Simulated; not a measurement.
# Zn4Ca2Sb4, r2SCAN: a self-consistent calculation at fixed positions

Program: an electronic-structure code (development build), plane waves with its own PAW datasets. The cell is a slab in vacuum. It was generated, and needn't be a real material.

## Input

Lengths are in Å, energies in eV and positions fractional. Keys for the starting density, mixing and convergence are left out.

```yaml
crystal:
  lattice:
    - [4.52478, 0.0, 0.0]
    - [2.277371, 3.876786, 0.0]
    - [0.0, 0.0, 29.64061805]
  atoms:
    - { symbol: Zn, position: [0.640512, 0.69366, 0.3739808] }
    - { symbol: Zn, position: [0.683233, 0.641134, 0.62974563] }
    - { symbol: Zn, position: [0.36454, 0.332908, 0.30695075] }
    - { symbol: Zn, position: [0.293415, 0.325539, 0.55984674] }
    - { symbol: Ca, position: [0.917622, 0.096245, 0.46154033] }
    - { symbol: Ca, position: [0.036302, 0.976037, 0.71323135] }
    - { symbol: Sb, position: [0.760289, 0.6875, 0.28676865] }
    - { symbol: Sb, position: [0.635795, 0.743584, 0.53883432] }
    - { symbol: Sb, position: [0.446952, 0.253355, 0.39733579] }
    - { symbol: Sb, position: [0.227228, 0.3607, 0.66664894] }
kpoints:
  mp_grid: { grid: [5, 5, 1], shift: [0.0, 0.0, 0.0] }
magnetization:
  spin_polarized: false
scf:
  occupations: { method: fermi_dirac }
  lower_state_search: "off"
hamiltonian:
  pseudopotentials: { kind: paw }
  xc: r2scan
efield:
  axis: 3
  dipole_correction: true
basis:
  ecutwfc: 500
```

## Result

- Free energy: -42942.4823 eV per cell, -4294.2482 eV per atom (its zero depends on the PAW datasets)
- Energy extrapolated to zero smearing: -42942.4034 eV per cell
- Valence electrons: 128
- k-points at the start of the run: 13
- Spin: not polarised

Electrons near each atom are the smooth valence density's integral over a sphere (radii in Å: Zn 1.40, Ca 1.40, Sb 1.40). The spheres may overlap, only waves up to 11 Å⁻¹ are summed, and the values aren't ionic charges.

| Atom | Electrons |
|---|---|
| Zn 1 | 11.42 |
| Zn 2 | 11.21 |
| Zn 3 | 11.30 |
| Zn 4 | 11.24 |
| Ca 5 | 8.44 |
| Ca 6 | 8.50 |
| Sb 7 | 13.20 |
| Sb 8 | 13.31 |
| Sb 9 | 13.44 |
| Sb 10 | 13.40 |

Long-wave Fourier components of the smooth valence density, as its integral over the cell times exp(-iG·r), in electrons:

| h k l | d, Å | Re | Im |
|---|---|---|---|
| 0 0 1 | 29.641 | -81.0 | -6.32 |
| 0 0 2 | 14.820 | -4.66 | 0.90 |
| 0 0 3 | 9.880 | 39.1 | 9.24 |
| 0 0 4 | 7.410 | -12.3 | -9.95 |
| 0 0 5 | 5.928 | -13.7 | 4.08 |
| 0 0 6 | 4.940 | 3.13 | -7.75 |
| 0 0 7 | 4.234 | 16.3 | 23.2 |
| 1 1 0 | 3.915 | -36.4 | 2.78 |
| 1 0 0 | 3.901 | -21.4 | 6.09 |
| 1 1 1 | 3.881 | 29.4 | 7.47 |
| 1 1 -1 | 3.881 | 16.6 | -7.43 |
| 0 1 0 | 3.877 | -17.9 | -1.68 |
| 1 0 1 | 3.868 | 31.8 | 11.3 |
| 1 0 -1 | 3.868 | 4.90 | -21.5 |

This state isn't known to be the ground state.
